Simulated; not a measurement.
# Cu2Al2Br8, a composed functional: a self-consistent calculation at fixed positions

Program: an electronic-structure code (development build), plane waves with its own PAW datasets. The cell is strained, with displaced atoms. It was generated, and needn't be a real material.

## Input

Lengths are in Å, energies in eV and positions fractional. Keys for the starting density, mixing and convergence are left out.

```yaml
crystal:
  lattice:
    - [5.675447, -0.082773, -0.028825]
    - [-0.082773, 5.735197, -0.106217]
    - [-0.053328, -0.196506, 10.441319]
  atoms:
    - { symbol: Cu, position: [0.487154, 0.495381, 0.491244] }
    - { symbol: Cu, position: [0.487657, 0.494603, 0.998995] }
    - { symbol: Al, position: [0.473819, 0.999095, 0.251722] }
    - { symbol: Al, position: [0.000859, 0.522584, 0.743995] }
    - { symbol: Br, position: [0.734086, 0.232795, 0.368073] }
    - { symbol: Br, position: [0.225843, 0.254783, 0.620175] }
    - { symbol: Br, position: [0.257893, 0.790335, 0.388809] }
    - { symbol: Br, position: [0.765584, 0.744664, 0.624955] }
    - { symbol: Br, position: [0.726773, 0.749169, 0.13023] }
    - { symbol: Br, position: [0.242702, 0.744117, 0.863654] }
    - { symbol: Br, position: [0.267812, 0.218785, 0.12151] }
    - { symbol: Br, position: [0.768866, 0.258254, 0.868202] }
kpoints:
  mp_grid: { grid: [3, 3, 2], shift: [0.5, 0.0, 0.0] }
magnetization:
  spin_polarized: false
scf:
  occupations: { method: fermi_dirac, width: 0.0338 }
  lower_state_search: "off"
hamiltonian:
  pseudopotentials: { kind: paw }
  xc: { exchange: r2scan, correlation: pbe }
basis:
  ecutwfc: 500
```

## Result

- Free energy: -36693.4503 eV per cell, -3057.7875 eV per atom (its zero depends on the PAW datasets)
- Energy extrapolated to zero smearing: -36693.4503 eV per cell
- Valence electrons: 100
- k-points at the start of the run: 10
- Spin: not polarised

Electrons near each atom are the smooth valence density's integral over a sphere (radii in Å: Cu 1.40, Al 1.40, Br 1.40). The spheres may overlap, only waves up to 11 Å⁻¹ are summed, and the values aren't ionic charges.

| Atom | Electrons |
|---|---|
| Cu 1 | 18.46 |
| Cu 2 | 18.49 |
| Al 3 | 2.52 |
| Al 4 | 2.45 |
| Br 5 | 6.23 |
| Br 6 | 6.19 |
| Br 7 | 6.24 |
| Br 8 | 6.23 |
| Br 9 | 6.21 |
| Br 10 | 6.26 |
| Br 11 | 6.26 |
| Br 12 | 6.18 |

Long-wave Fourier components of the smooth valence density, as the integral over the cell of the density times exp(-iG·r), in electrons:

| h k l | d, Å | Re | Im |
|---|---|---|---|
| 0 0 1 | 10.435 | -1.00 | -0.35 |
| 0 1 0 | 5.730 | -32.7 | -0.95 |
| 1 0 0 | 5.673 | -34.7 | -3.00 |
| 0 0 2 | 5.218 | 30.5 | 1.87 |
| 0 1 -1 | 5.104 | -0.01 | 4.07 |
| 1 0 -1 | 5.008 | -1.15 | -6.19 |
| 1 0 1 | 4.962 | -0.42 | 7.17 |
| 0 1 1 | 4.945 | -1.38 | -5.01 |
| 1 -1 0 | 4.092 | 30.3 | 0.16 |
| 1 1 0 | 3.974 | 30.0 | 1.59 |
| 0 1 -2 | 3.932 | -32.1 | 0.26 |
| 1 0 -2 | 3.862 | -31.8 | -1.94 |
| 1 -1 1 | 3.834 | -0.99 | -1.31 |
| 1 0 2 | 3.820 | -31.4 | -5.76 |

This state isn't known to be the ground state.
